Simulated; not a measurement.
# Y4Ni4Ir2, PBE: a self-consistent calculation at fixed positions

Program: an electronic-structure code (development build), plane waves with its own PAW datasets. The cell is disordered. It was generated, and needn't be a real material.

## Input

Lengths are in Å, energies in eV and positions fractional. Keys for the starting density, mixing and convergence are left out.

```yaml
crystal:
  lattice:
    - [5.828267, 0.934729, -1.071158]
    - [-0.034231, 5.643003, 0.141316]
    - [1.797302, -0.698033, 6.53273]
  atoms:
    - { symbol: "Y", position: [0.122972, 0.806903, 0.599654] }
    - { symbol: "Y", position: [0.428021, 0.395496, 0.816587] }
    - { symbol: "Y", position: [0.259266, 0.263921, 0.382256] }
    - { symbol: "Y", position: [0.741588, 0.913267, 0.287484] }
    - { symbol: Ni, position: [0.651965, 0.869096, 0.744168] }
    - { symbol: Ni, position: [0.62313, 0.449415, 0.18472] }
    - { symbol: Ni, position: [0.987734, 0.206881, 0.057546] }
    - { symbol: Ni, position: [0.971306, 0.61614, 0.952592] }
    - { symbol: Ir, position: [0.789329, 0.477192, 0.521533] }
    - { symbol: Ir, position: [0.291819, 0.842578, 0.08492] }
kpoints:
  mp_grid: { grid: [3, 3, 3], shift: [0.5, 0.5, 0.0] }
magnetization:
  spin_polarized: false
scf:
  occupations: { method: fermi_dirac }
  lower_state_search: "off"
hamiltonian:
  pseudopotentials: { kind: paw }
  xc: pbe
basis:
  ecutwfc: 420
```

## Result

- Free energy: -62623.1919 eV per cell, -6262.3192 eV per atom (its zero depends on the PAW datasets)
- Energy extrapolated to zero smearing: -62622.9917 eV per cell
- Valence electrons: 150
- k-points at the start of the run: 14
- Spin: not polarised

Electrons near each atom are the smooth valence density's integral over a sphere (radii in Å: Y 1.40, Ni 1.38, Ir 1.40). The spheres may overlap, only waves up to 11 Å⁻¹ are summed, and the values aren't ionic charges.

| Atom | Electrons |
|---|---|
| Y 1 | 8.86 |
| Y 2 | 8.85 |
| Y 3 | 8.93 |
| Y 4 | 8.84 |
| Ni 5 | 17.29 |
| Ni 6 | 17.49 |
| Ni 7 | 17.42 |
| Ni 8 | 17.39 |
| Ir 9 | 15.79 |
| Ir 10 | 15.71 |

Long-wave Fourier components of the smooth valence density, as its integral over the cell times exp(-iG·r), in electrons:

| h k l | d, Å | Re | Im |
|---|---|---|---|
| 0 0 1 | 6.767 | 23.6 | -6.71 |
| 1 0 0 | 5.915 | 8.67 | 19.7 |
| 0 1 0 | 5.562 | -16.0 | 10.8 |
| 1 0 1 | 4.646 | 9.24 | -9.55 |
| 0 1 -1 | 4.503 | 20.0 | -2.33 |
| 1 1 0 | 4.399 | -3.66 | -17.4 |
| 1 0 -1 | 4.283 | 15.7 | -9.39 |
| 0 1 1 | 4.116 | -19.4 | 6.43 |
| 1 -1 0 | 3.776 | 1.03 | -11.9 |
| 1 1 -1 | 3.707 | 27.8 | 16.7 |
| 1 1 1 | 3.669 | -10.6 | -28.8 |
| 1 -1 1 | 3.470 | -17.4 | 1.74 |
| 0 0 2 | 3.383 | 7.58 | -18.4 |
| 1 -1 -1 | 3.148 | 0.05 | 10.6 |

This state isn't known to be the ground state.
